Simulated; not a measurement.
# NaO2In, r2SCAN: a self-consistent calculation at fixed positions

Program: an electronic-structure code (development build), plane waves with its own PAW datasets. The cell is a known structure type with other elements put in, then strained and with its atoms displaced. It was generated, and needn't be a real material.

## Input

Lengths are in Å, energies in eV and positions fractional. Keys for the starting density, mixing and convergence are left out.

```yaml
crystal:
  lattice:
    - [1.643614, 2.882092, -0.014386]
    - [-1.591507, 2.852007, -0.014209]
    - [-0.017708, -1.94307, 6.402519]
  atoms:
    - { symbol: Na, position: [0.017317, 0.983451, 0.010405] }
    - { symbol: O, position: [0.111099, 0.133137, 0.328066] }
    - { symbol: O, position: [0.850523, 0.907569, 0.648644] }
    - { symbol: In, position: [0.449097, 0.51303, 0.504121] }
kpoints:
  mp_grid: { grid: [6, 6, 3], shift: [0.0, 0.5, 0.0] }
magnetization:
  spin_polarized: false
scf:
  occupations: { method: fermi_dirac, width: 0.0181 }
  lower_state_search: "off"
hamiltonian:
  pseudopotentials: { kind: paw }
  xc: r2scan
basis:
  ecutwfc: 500
```

## Result

- Free energy: -8238.3486 eV per cell, -2059.5871 eV per atom (its zero depends on the PAW datasets)
- Energy extrapolated to zero smearing: -8238.3486 eV per cell
- Valence electrons: 34
- k-points at the start of the run: 54
- Spin: not polarised

Electrons near each atom are the smooth valence density's integral over a sphere (radii in Å: Na 1.40, O 0.95, In 1.40). The spheres may overlap, only waves up to 11 Å⁻¹ are summed, and the values aren't ionic charges.

| Atom | Electrons |
|---|---|
| Na 1 | 8.48 |
| O 2 | 5.73 |
| O 3 | 5.76 |
| In 4 | 11.81 |

Long-wave Fourier components of the smooth valence density, as the integral over the cell of the density times exp(-iG·r), in electrons:

| h k l | d, Å | Re | Im |
|---|---|---|---|
| 0 0 1 | 6.393 | -9.28 | -0.74 |
| 0 0 2 | 3.196 | 10.3 | -1.90 |
| 1 1 -1 | 2.839 | 6.89 | -2.05 |
| 1 0 0 | 2.807 | 5.71 | -2.21 |
| 0 1 0 | 2.764 | 6.01 | 0.41 |
| 1 1 0 | 2.739 | 13.6 | 1.59 |
| 1 0 -1 | 2.726 | 15.2 | 2.16 |
| 0 1 -1 | 2.687 | 14.4 | 0.43 |
| 1 1 -2 | 2.471 | 5.03 | 3.67 |
| 1 0 1 | 2.438 | 4.53 | -0.70 |
| 0 1 1 | 2.410 | 4.90 | -0.03 |
| 1 0 -2 | 2.288 | -6.40 | -1.81 |
| 1 1 1 | 2.285 | -6.07 | -2.01 |
| 0 1 -2 | 2.264 | -6.33 | 3.28 |

This state isn't known to be the ground state.
